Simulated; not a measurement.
# CAgCa3, HSE06: a self-consistent calculation at fixed positions

Program: an electronic-structure code (development build), plane waves with its own PAW datasets. The cell is a known structure type with other elements put in, at an estimated volume. It was generated, and needn't be a real material.

## Input

Lengths are in Å, energies in eV and positions fractional. Keys for the starting density, mixing and convergence are left out.

```yaml
crystal:
  lattice:
    - [4.743253, 0.0, 0.0]
    - [0.0, 4.743253, 0.0]
    - [0.0, 0.0, 4.743253]
  atoms:
    - { symbol: C, position: [0.5, 0.5, 0.5] }
    - { symbol: Ag, position: [0.0, 0.0, 0.0] }
    - { symbol: Ca, position: [0.0, 0.5, 0.5] }
    - { symbol: Ca, position: [0.5, 0.0, 0.5] }
    - { symbol: Ca, position: [0.5, 0.5, 0.0] }
kpoints:
  mp_grid: { grid: [2, 2, 2], shift: [0, 0, 0] }
magnetization:
  spin_polarized: false
scf:
  occupations: { method: fermi_dirac }
hamiltonian:
  pseudopotentials: { kind: paw }
  xc: hse06
basis:
  ecutwfc: 420
```

## Result

The hybrid ran on the mesh above. Its free energy and density were then corrected to a 4×4×4 mesh, by adding the change that a PBE run showed between the two meshes.

- Free energy: -13296.3039 eV per cell, -2659.2608 eV per atom (its zero depends on the PAW datasets)
- Valence electrons: 53
- k-points at the start of the run: 4
- Spin: not polarised

Electrons near each atom are the smooth valence density's integral over a sphere (radii in Å: C 1.06, Ag 1.40, Ca 1.40). The spheres may overlap, only waves up to 11 Å⁻¹ are summed, and the values aren't ionic charges.

| Atom | Electrons |
|---|---|
| C 1 | 3.73 |
| Ag 2 | 18.06 |
| Ca 3 | 8.64 |
| Ca 4 | 8.64 |
| Ca 5 | 8.64 |

Long-wave Fourier components of the smooth valence density, as its integral over the cell times exp(-iG·r), in electrons:

| h k l | d, Å | Re | Im |
|---|---|---|---|
| 0 0 1 | 4.743 | 4.75 | 0.00 |
| 0 1 0 | 4.743 | 4.75 | 0.00 |
| 1 0 0 | 4.743 | 4.75 | 0.00 |
| 0 1 1 | 3.354 | 10.5 | 0.00 |
| 0 1 -1 | 3.354 | 10.5 | 0.00 |
| 1 0 1 | 3.354 | 10.5 | 0.00 |
| 1 0 -1 | 3.354 | 10.5 | 0.00 |
| 1 1 0 | 3.354 | 10.5 | 0.00 |
| 1 -1 0 | 3.354 | 10.5 | 0.00 |
| 1 1 1 | 2.739 | 25.2 | 0.00 |
| 1 1 -1 | 2.739 | 25.2 | 0.00 |
| 1 -1 1 | 2.739 | 25.2 | 0.00 |
| 1 -1 -1 | 2.739 | 25.2 | 0.00 |
| 0 0 2 | 2.372 | 25.3 | 0.00 |

This state isn't known to be the ground state.
